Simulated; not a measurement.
# La2Cu8P6, r2SCAN: a self-consistent calculation at fixed positions

Program: an electronic-structure code (development build), plane waves with its own PAW datasets. The cell is strained, with displaced atoms. It was generated, and needn't be a real material.

## Input

Lengths are in Å, energies in eV and positions fractional. Keys for the starting density, mixing and convergence are left out.

```yaml
crystal:
  lattice:
    - [5.444669, 0.091122, 0.119995]
    - [0.091122, 5.767058, -0.199475]
    - [0.152438, -0.253406, 7.35946]
  atoms:
    - { symbol: La, position: [0.225036, 0.270357, 0.019613] }
    - { symbol: La, position: [0.732741, 0.789327, 0.961566] }
    - { symbol: Cu, position: [0.477492, 0.011719, 0.69138] }
    - { symbol: Cu, position: [0.540164, 0.473653, 0.702599] }
    - { symbol: Cu, position: [0.013577, 0.495014, 0.705977] }
    - { symbol: Cu, position: [0.0397, 0.037864, 0.669543] }
    - { symbol: Cu, position: [0.998814, 0.99669, 0.324348] }
    - { symbol: Cu, position: [0.888806, 0.505241, 0.30473] }
    - { symbol: Cu, position: [0.512213, 0.52657, 0.325076] }
    - { symbol: Cu, position: [0.478908, 0.980168, 0.320895] }
    - { symbol: P, position: [0.752318, 0.236717, 0.82167] }
    - { symbol: P, position: [0.230326, 0.708706, 0.857866] }
    - { symbol: P, position: [0.283183, 0.758041, 0.127326] }
    - { symbol: P, position: [0.755081, 0.252792, 0.128924] }
    - { symbol: P, position: [0.249707, 0.256538, 0.485262] }
    - { symbol: P, position: [0.794972, 0.74897, 0.502765] }
kpoints:
  mp_grid: { grid: [4, 3, 3], shift: [0.0, 0.5, 0.0] }
magnetization:
  spin_polarized: false
scf:
  occupations: { method: fermi_dirac }
  lower_state_search: "off"
hamiltonian:
  pseudopotentials: { kind: paw }
  xc: r2scan
basis:
  ecutwfc: 500
```

## Result

- Free energy: -70137.7644 eV per cell, -4383.6103 eV per atom (its zero depends on the PAW datasets)
- Energy extrapolated to zero smearing: -70137.7241 eV per cell
- Valence electrons: 204
- k-points at the start of the run: 19
- Spin: not polarised

Electrons near each atom are the smooth valence density's integral over a sphere (radii in Å: La 1.40, Cu 1.40, P 1.39). The spheres may overlap, only waves up to 11 Å⁻¹ are summed, and the values aren't ionic charges.

| Atom | Electrons |
|---|---|
| La 1 | 8.47 |
| La 2 | 8.48 |
| Cu 3 | 18.90 |
| Cu 4 | 19.10 |
| Cu 5 | 19.29 |
| Cu 6 | 19.16 |
| Cu 7 | 18.87 |
| Cu 8 | 19.54 |
| Cu 9 | 19.13 |
| Cu 10 | 18.92 |
| P 11 | 5.53 |
| P 12 | 5.47 |
| P 13 | 5.31 |
| P 14 | 5.27 |
| P 15 | 4.92 |
| P 16 | 5.19 |

Long-wave Fourier components of the smooth valence density, as its integral over the cell times exp(-iG·r), in electrons:

| h k l | d, Å | Re | Im |
|---|---|---|---|
| 0 0 1 | 7.341 | -36.0 | 3.50 |
| 0 1 0 | 5.754 | 0.07 | -3.10 |
| 1 0 0 | 5.439 | -2.48 | 6.46 |
| 0 1 -1 | 4.691 | -16.1 | 2.59 |
| 1 0 1 | 4.466 | 9.92 | 0.71 |
| 0 1 1 | 4.382 | 5.14 | -0.40 |
| 1 0 -1 | 4.280 | -8.92 | -4.35 |
| 1 1 0 | 4.023 | -4.91 | -24.9 |
| 1 -1 0 | 3.886 | 8.66 | -13.8 |
| 0 0 2 | 3.670 | -74.5 | 7.68 |
| 1 -1 1 | 3.552 | -8.23 | 5.34 |
| 1 1 -1 | 3.552 | 5.18 | 15.3 |
| 1 1 1 | 3.504 | -13.5 | 5.63 |
| 1 -1 -1 | 3.327 | -4.50 | 14.3 |

This state isn't known to be the ground state.
